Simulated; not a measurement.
# Cr2Sb2, r2SCAN: a self-consistent calculation at fixed positions

Program: an electronic-structure code (development build), plane waves with its own PAW datasets. The cell is a known structure type with other elements put in, at an estimated volume. It was generated, and needn't be a real material.

## Input

Lengths are in Å, energies in eV and positions fractional. Keys for the starting density, mixing and convergence are left out.

```yaml
crystal:
  lattice:
    - [2.78690624, 2.78690624, 0.0]
    - [-2.78690624, 2.78690624, 0.0]
    - [0.0, 0.0, 5.57381248]
  atoms:
    - { symbol: Cr, position: [0.0, 0.0, 0.0], spin: 3.0 }
    - { symbol: Cr, position: [0.5, 0.5, 0.5], spin: 3.0 }
    - { symbol: Sb, position: [0.0, 0.0, 0.5] }
    - { symbol: Sb, position: [0.5, 0.5, 0.0] }
kpoints:
  mp_grid: { grid: [5, 5, 3], shift: [0.5, 0.5, 0.5] }
magnetization:
  spin_polarized: true
scf:
  occupations: { method: fermi_dirac }
hamiltonian:
  pseudopotentials: { kind: paw }
  xc: r2scan
basis:
  ecutwfc: 500
```

## Result

- Free energy: -19763.5823 eV per cell, -4940.8956 eV per atom (its zero depends on the PAW datasets)
- Energy extrapolated to zero smearing: -19763.5568 eV per cell
- Valence electrons: 58
- k-points at the start of the run: 12
- Spin: collinear
- Total spin moment of the cell: about 6.3 μB

Electrons near each atom are the smooth valence density's integral over a sphere (radii in Å: Cr 1.40, Sb 1.40). The spheres may overlap, only waves up to 11 Å⁻¹ are summed, and the values aren't ionic charges. The spin moments are the program's own, from other spheres that don't overlap.

| Atom | Electrons | Spin moment, μB |
|---|---|---|
| Cr 1 | 13.08 | 3.35 |
| Cr 2 | 13.08 | 3.35 |
| Sb 3 | 13.26 | -0.25 |
| Sb 4 | 13.26 | -0.25 |

Long-wave Fourier components of the smooth valence density, as the integral over the cell of the density times exp(-iG·r), in electrons:

| h k l | d, Å | Re | Im |
|---|---|---|---|
| 0 1 1 | 3.218 | 0.75 | 0.00 |
| 0 1 -1 | 3.218 | 0.75 | 0.00 |
| 1 0 1 | 3.218 | 0.75 | 0.00 |
| 1 0 -1 | 3.218 | 0.75 | 0.00 |
| 0 0 2 | 2.787 | 34.4 | 0.00 |
| 1 1 0 | 2.787 | 34.4 | 0.00 |
| 1 -1 0 | 2.787 | 34.4 | 0.00 |
| 0 2 0 | 1.971 | 24.6 | 0.00 |
| 1 1 2 | 1.971 | 24.6 | 0.00 |
| 1 1 -2 | 1.971 | 24.6 | 0.00 |
| 1 -1 2 | 1.971 | 24.6 | 0.00 |
| 1 -1 -2 | 1.971 | 24.6 | 0.00 |
| 2 0 0 | 1.971 | 24.6 | 0.00 |
| 0 1 3 | 1.681 | 1.61 | 0.00 |

This state isn't known to be the ground state.
